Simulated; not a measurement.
# Li2Ti4O8, PBE +U: a self-consistent calculation at fixed positions

Program: an electronic-structure code (development build), plane waves with its own PAW datasets. The cell is a known structure type with other elements put in, at an estimated volume. It was generated, and needn't be a real material.

## Input

Lengths are in Å, energies in eV and positions fractional. Keys for the starting density, mixing and convergence are left out.

```yaml
crystal:
  lattice:
    - [0.0, 4.1209553, 4.1209553]
    - [4.1209553, 0.0, 4.1209553]
    - [4.1209553, 4.1209553, 0.0]
  atoms:
    - { symbol: Li, position: [0.125, 0.125, 0.125] }
    - { symbol: Li, position: [0.875, 0.875, 0.875] }
    - { symbol: Ti, position: [0.5, 0.5, 0.5], spin: -3.0 }
    - { symbol: Ti, position: [0.0, 0.5, 0.5], spin: -0.14 }
    - { symbol: Ti, position: [0.5, 0.5, 0.0], spin: 0.14 }
    - { symbol: Ti, position: [0.5, 0.0, 0.5], spin: 3.0 }
    - { symbol: O, position: [0.2644, 0.2644, 0.2644] }
    - { symbol: O, position: [0.2932, 0.7356, 0.7356] }
    - { symbol: O, position: [0.2644, 0.2644, 0.7068] }
    - { symbol: O, position: [0.7356, 0.2932, 0.7356] }
    - { symbol: O, position: [0.7068, 0.2644, 0.2644] }
    - { symbol: O, position: [0.7356, 0.7356, 0.7356] }
    - { symbol: O, position: [0.2644, 0.7068, 0.2644] }
    - { symbol: O, position: [0.7356, 0.7356, 0.2932] }
kpoints:
  mp_grid: { grid: [4, 4, 4], shift: [0.0, 0.0, 0.0] }
magnetization:
  spin_polarized: true
scf:
  occupations: { method: gaussian, width: 0.0106 }
  lower_state_search: "off"
hamiltonian:
  pseudopotentials: { kind: paw }
  xc: pbe
  hubbard:
    projectors: all-electron-ortho-atomic
    sites: [{ species: Ti, l: d, u_eff: 6.18 }]
basis:
  ecutwfc: 420
```

## Result

- Free energy: -14946.8972 eV per cell, -1067.6355 eV per atom (its zero depends on the PAW datasets)
- Valence electrons: 102
- Spin: collinear
- Total spin moment of the cell: about 0.0 μB

Electrons near each atom are the smooth valence density's integral over a sphere (radii in Å: Li 1.40, Ti 1.40, O 0.95). The spheres may overlap, only waves up to 11 Å⁻¹ are summed, and the values aren't ionic charges. The spin moments are the program's own, from other spheres that don't overlap.

| Atom | Electrons | Spin moment, μB |
|---|---|---|
| Li 1 | 3.44 | 0.00 |
| Li 2 | 3.44 | 0.00 |
| Ti 3 | 12.27 | -0.66 |
| Ti 4 | 12.09 | 0.00 |
| Ti 5 | 12.09 | 0.00 |
| Ti 6 | 12.27 | 0.66 |
| O 7 | 5.87 | 0.01 |
| O 8 | 5.88 | 0.00 |
| O 9 | 5.88 | 0.00 |
| O 10 | 5.87 | -0.01 |
| O 11 | 5.88 | 0.00 |
| O 12 | 5.87 | 0.01 |
| O 13 | 5.87 | -0.01 |
| O 14 | 5.88 | 0.00 |

Long-wave Fourier components of the smooth valence density, as its integral over the cell times exp(-iG·r), in electrons:

| h k l | d, Å | Re | Im |
|---|---|---|---|
| 0 0 1 | 4.758 | -21.4 | 0.00 |
| 0 1 0 | 4.758 | -21.2 | 0.00 |
| 1 0 0 | 4.758 | -21.4 | 0.00 |
| 1 1 1 | 4.758 | 21.2 | 0.00 |
| 1 0 1 | 4.121 | 0.38 | 0.00 |
| 0 1 -1 | 2.914 | 4.97 | 0.00 |
| 1 0 -1 | 2.914 | 5.07 | 0.00 |
| 1 1 2 | 2.914 | -4.97 | 0.00 |
| 1 -1 0 | 2.914 | 4.97 | 0.00 |
| 1 2 1 | 2.914 | -4.48 | 0.00 |
| 2 1 1 | 2.914 | -4.97 | 0.00 |
| 0 1 2 | 2.485 | -12.9 | 0.00 |
| 0 2 1 | 2.485 | -13.4 | 0.00 |
| 1 0 2 | 2.485 | -13.2 | 0.00 |

This state isn't known to be the ground state.
